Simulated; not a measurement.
# ZnTi, a composed functional: a self-consistent calculation at fixed positions

Program: an electronic-structure code (development build), plane waves with its own PAW datasets. The cell is a known structure type with other elements put in, at an estimated volume. It was generated, and needn't be a real material.

## Input

Lengths are in Å, energies in eV and positions fractional. Keys for the starting density, mixing and convergence are left out.

```yaml
crystal:
  lattice:
    - [3.244179, 0.0, 0.0]
    - [0.0, 3.244179, 0.0]
    - [0.0, 0.0, 3.244179]
  atoms:
    - { symbol: Zn, position: [0.0, 0.0, 0.0] }
    - { symbol: Ti, position: [0.5, 0.5, 0.5], spin: 1.0 }
kpoints:
  mp_grid: { grid: [6, 6, 6], shift: [0, 0, 0] }
magnetization:
  spin_polarized: true
scf:
  occupations: { method: fermi_dirac, width: 0.1224 }
hamiltonian:
  pseudopotentials: { kind: paw }
  xc:
    exchange: pbe
    correlation: pbe
    exx: { coeff: 0.438, omega: 0.206 }
basis:
  ecutwfc: 420
```

## Result

- Free energy: -5817.9892 eV per cell, -2908.9946 eV per atom (its zero depends on the PAW datasets)
- Energy extrapolated to zero smearing: -5817.9748 eV per cell
- Valence electrons: 24
- k-points at the start of the run: 20
- Spin: collinear
- Total spin moment of the cell: about 1.2 μB

Electrons near each atom are the smooth valence density's integral over a sphere (radii in Å: Zn 1.40, Ti 1.40). The spheres may overlap, only waves up to 11 Å⁻¹ are summed, and the values aren't ionic charges. The spin moments are the program's own, from other spheres that don't overlap.

| Atom | Electrons | Spin moment, μB |
|---|---|---|
| Zn 1 | 11.38 | -0.05 |
| Ti 2 | 10.64 | 1.02 |

Long-wave Fourier components of the smooth valence density, as its integral over the cell times exp(-iG·r), in electrons:

| h k l | d, Å | Re | Im |
|---|---|---|---|
| 0 0 1 | 3.244 | 1.23 | 0.00 |
| 0 1 0 | 3.244 | 1.23 | 0.00 |
| 1 0 0 | 3.244 | 1.23 | 0.00 |
| 0 1 1 | 2.294 | 12.7 | 0.00 |
| 0 1 -1 | 2.294 | 12.7 | 0.00 |
| 1 0 1 | 2.294 | 12.7 | 0.00 |
| 1 0 -1 | 2.294 | 12.7 | 0.00 |
| 1 1 0 | 2.294 | 12.7 | 0.00 |
| 1 -1 0 | 2.294 | 12.7 | 0.00 |
| 1 1 1 | 1.873 | 1.64 | 0.00 |
| 1 1 -1 | 1.873 | 1.64 | 0.00 |
| 1 -1 1 | 1.873 | 1.64 | 0.00 |
| 1 -1 -1 | 1.873 | 1.64 | 0.00 |
| 0 0 2 | 1.622 | 8.96 | 0.00 |

This state isn't known to be the ground state.
